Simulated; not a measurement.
# Ru2Pd4Tb4, PBE: a self-consistent calculation at fixed positions

Program: an electronic-structure code (development build), plane waves with its own PAW datasets. The cell is a known structure type with other elements put in, then strained and with its atoms displaced. It was generated, and needn't be a real material.

## Input

Lengths are in Å, energies in eV and positions fractional. Keys for the starting density, mixing and convergence are left out.

```yaml
crystal:
  lattice:
    - [7.586226, 0.002489, -0.003104]
    - [0.002489, 7.586682, -0.000134]
    - [-0.001549, -6.7e-05, 3.786035]
  atoms:
    - { symbol: Ru, position: [0.991685, 0.006159, 0.988968] }
    - { symbol: Ru, position: [0.498831, 0.498256, 0.004062] }
    - { symbol: Pd, position: [0.357819, 0.869028, 0.002272] }
    - { symbol: Pd, position: [0.128111, 0.35796, 0.002621] }
    - { symbol: Pd, position: [0.631147, 0.127397, 0.997499] }
    - { symbol: Pd, position: [0.859612, 0.626748, 0.999856] }
    - { symbol: Tb, position: [0.168492, 0.669215, 0.51314] }
    - { symbol: Tb, position: [0.332139, 0.161497, 0.495371] }
    - { symbol: Tb, position: [0.827198, 0.336746, 0.511984] }
    - { symbol: Tb, position: [0.661017, 0.82821, 0.486009] }
kpoints:
  mp_grid: { grid: [3, 3, 5], shift: [0.5, 0.5, 0.0] }
magnetization:
  spin_polarized: false
scf:
  occupations: { method: fermi_dirac }
  lower_state_search: "off"
hamiltonian:
  pseudopotentials: { kind: paw }
  xc: pbe
basis:
  ecutwfc: 420
```

## Result

- Free energy: -79406.6056 eV per cell, -7940.6606 eV per atom (its zero depends on the PAW datasets)
- Energy extrapolated to zero smearing: -79404.8620 eV per cell
- Valence electrons: 180
- k-points at the start of the run: 23
- Spin: not polarised

Electrons near each atom are the smooth valence density's integral over a sphere (radii in Å: Ru 1.40, Pd 1.40, Tb 1.40). The spheres may overlap, only waves up to 11 Å⁻¹ are summed, and the values aren't ionic charges.

| Atom | Electrons |
|---|---|
| Ru 1 | 14.72 |
| Ru 2 | 14.72 |
| Pd 3 | 17.37 |
| Pd 4 | 17.33 |
| Pd 5 | 17.35 |
| Pd 6 | 17.34 |
| Tb 7 | 16.87 |
| Tb 8 | 16.89 |
| Tb 9 | 16.89 |
| Tb 10 | 16.88 |

Long-wave Fourier components of the smooth valence density, as its integral over the cell times exp(-iG·r), in electrons:

| h k l | d, Å | Re | Im |
|---|---|---|---|
| 0 1 0 | 7.587 | 0.74 | -0.66 |
| 1 0 0 | 7.586 | -0.81 | 0.61 |
| 1 1 0 | 5.366 | -16.0 | -3.92 |
| 1 -1 0 | 5.363 | -16.6 | -0.77 |
| 0 2 0 | 3.793 | -8.52 | -1.36 |
| 2 0 0 | 3.793 | -11.7 | -0.10 |
| 0 0 1 | 3.786 | 23.4 | 0.87 |
| 1 2 0 | 3.394 | -0.90 | 2.40 |
| 2 1 0 | 3.394 | 1.03 | -2.16 |
| 1 -2 0 | 3.392 | -0.61 | 2.10 |
| 2 -1 0 | 3.392 | -0.45 | 2.21 |
| 1 0 -1 | 3.389 | 0.92 | -1.89 |
| 0 1 -1 | 3.388 | -0.06 | -1.17 |
| 0 1 1 | 3.388 | 1.34 | -2.31 |

This state isn't known to be the ground state.
